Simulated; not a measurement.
# Hf2Ni2, PBEsol: a self-consistent calculation at fixed positions

Program: an electronic-structure code (development build), plane waves with its own PAW datasets. The cell is a known structure type with other elements put in, at an estimated volume, with no exact symmetry. It was generated, and needn't be a real material.

## Input

Lengths are in Å, energies in eV and positions fractional. Keys for the starting density, mixing and convergence are left out.

```yaml
crystal:
  lattice:
    - [2.842884, 0.059089, -0.09802]
    - [0.118178, 6.128602, -0.020916]
    - [-0.09802, -0.010458, 3.093417]
  atoms:
    - { symbol: Hf, position: [0.002873, 0.4957025, 0.015441] }
    - { symbol: Ni, position: [0.506147, 0.262479, 0.496853], spin: 1.65, spin_axis: [0.0, 0.0, 1.0] }
    - { symbol: Hf, position: [0.002873, 0.9957025, 0.015441] }
    - { symbol: Ni, position: [0.506147, 0.762479, 0.496853], spin: 1.65, spin_axis: [0.91305, 0.0, 0.40785] }
kpoints:
  mp_grid: { grid: [6, 3, 6], shift: [0.5, 0.5, 0.5] }
magnetization:
  noncollinear: true
  spin_orbit: false
scf:
  occupations: { method: fermi_dirac }
hamiltonian:
  pseudopotentials: { kind: paw }
  xc: pbesol
basis:
  ecutwfc: 420
```

## Result

The moments were held by a constraint that the input above leaves out: spin_locking {"lock_directions": true}.

- Free energy: -42806.8357 eV per cell, -10701.7089 eV per atom (its zero depends on the PAW datasets)
- Energy extrapolated to zero smearing: -42806.7840 eV per cell
- Valence electrons: 88
- k-points at the start of the run: 54
- Spin: spinor wavefunctions, with every site's spin moment under 0.01 μB

Electrons near each atom are the smooth valence density's integral over a sphere (radii in Å: Hf 1.40, Ni 1.38). The spheres may overlap, only waves up to 11 Å⁻¹ are summed, and the values aren't ionic charges.

| Atom | Electrons |
|---|---|
| Hf 1 | 24.54 |
| Ni 2 | 18.25 |
| Hf 3 | 24.54 |
| Ni 4 | 18.25 |

Long-wave Fourier components of the smooth valence density, as its integral over the cell times exp(-iG·r), in electrons:

| h k l | d, Å | Re | Im |
|---|---|---|---|
| 0 0 1 | 3.088 | 7.73 | -4.02 |
| 0 2 0 | 3.062 | 8.10 | 6.26 |
| 1 0 0 | 2.837 | 7.00 | 0.42 |
| 0 2 -1 | 2.180 | 48.4 | 0.07 |
| 0 2 1 | 2.169 | 48.6 | -4.19 |
| 1 0 -1 | 2.161 | 48.5 | 0.78 |
| 1 2 0 | 2.124 | 47.4 | -3.33 |
| 1 -2 0 | 2.041 | 45.8 | 0.73 |
| 1 0 1 | 2.024 | 45.4 | -3.20 |
| 1 2 -1 | 1.794 | 2.56 | 6.82 |
| 1 -2 -1 | 1.738 | 2.04 | -1.29 |
| 1 2 1 | 1.708 | 2.00 | 1.92 |
| 1 -2 1 | 1.669 | 1.40 | -5.57 |
| 0 0 2 | 1.544 | 32.3 | -2.53 |
